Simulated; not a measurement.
# Yb2Zr6, a composed functional: a self-consistent calculation at fixed positions

Program: an electronic-structure code (development build), plane waves with its own PAW datasets. The cell is a known structure type with other elements put in, at an estimated volume. It was generated, and needn't be a real material.

## Input

Lengths are in Å, energies in eV and positions fractional. Keys for the starting density, mixing and convergence are left out.

```yaml
crystal:
  lattice:
    - [5.526774, 0.0, 0.0]
    - [0.0, 5.526774, 0.0]
    - [0.0, 0.0, 5.526774]
  atoms:
    - { symbol: Yb, position: [0.0, 0.0, 0.0] }
    - { symbol: Yb, position: [0.5, 0.5, 0.5] }
    - { symbol: Zr, position: [0.25, 0.0, 0.5] }
    - { symbol: Zr, position: [0.5, 0.75, 0.0] }
    - { symbol: Zr, position: [0.75, 0.0, 0.5] }
    - { symbol: Zr, position: [0.5, 0.25, 0.0] }
    - { symbol: Zr, position: [0.0, 0.5, 0.75] }
    - { symbol: Zr, position: [0.0, 0.5, 0.25] }
kpoints:
  mp_grid: { grid: [3, 3, 3], shift: [0.5, 0.5, 0.5] }
magnetization:
  spin_polarized: false
scf:
  occupations: { method: fermi_dirac, width: 0.0488 }
  lower_state_search: standard
hamiltonian:
  pseudopotentials: { kind: paw }
  xc: { exchange: r2scan, correlation: pbesol }
basis:
  ecutwfc: 500
```

## Result

- Free energy: -52841.8272 eV per cell, -6605.2284 eV per atom (its zero depends on the PAW datasets)
- Energy extrapolated to zero smearing: -52841.7498 eV per cell
- Valence electrons: 120
- k-points at the start of the run: 4
- Spin: not polarised

Electrons near each atom are the smooth valence density's integral over a sphere (radii in Å: Yb 1.40, Zr 1.40). The spheres may overlap, only waves up to 11 Å⁻¹ are summed, and the values aren't ionic charges.

| Atom | Electrons |
|---|---|
| Yb 1 | 22.43 |
| Yb 2 | 22.43 |
| Zr 3 | 10.27 |
| Zr 4 | 10.27 |
| Zr 5 | 10.27 |
| Zr 6 | 10.27 |
| Zr 7 | 10.27 |
| Zr 8 | 10.27 |

Long-wave Fourier components of the smooth valence density, as its integral over the cell times exp(-iG·r), in electrons:

| h k l | d, Å | Re | Im |
|---|---|---|---|
| 0 1 1 | 3.908 | 22.1 | 0.00 |
| 0 1 -1 | 3.908 | 22.1 | 0.00 |
| 1 0 1 | 3.908 | 22.1 | 0.00 |
| 1 0 -1 | 3.908 | 22.1 | 0.00 |
| 1 1 0 | 3.908 | 22.1 | 0.00 |
| 1 -1 0 | 3.908 | 22.1 | 0.00 |
| 0 0 2 | 2.763 | 42.0 | 0.00 |
| 0 2 0 | 2.763 | 42.0 | 0.00 |
| 2 0 0 | 2.763 | 42.0 | 0.00 |
| 0 1 2 | 2.472 | 18.2 | 0.00 |
| 0 1 -2 | 2.472 | 18.2 | 0.00 |
| 0 2 1 | 2.472 | -18.2 | 0.00 |
| 0 2 -1 | 2.472 | -18.2 | 0.00 |
| 1 0 2 | 2.472 | -18.2 | 0.00 |

This state isn't known to be the ground state.
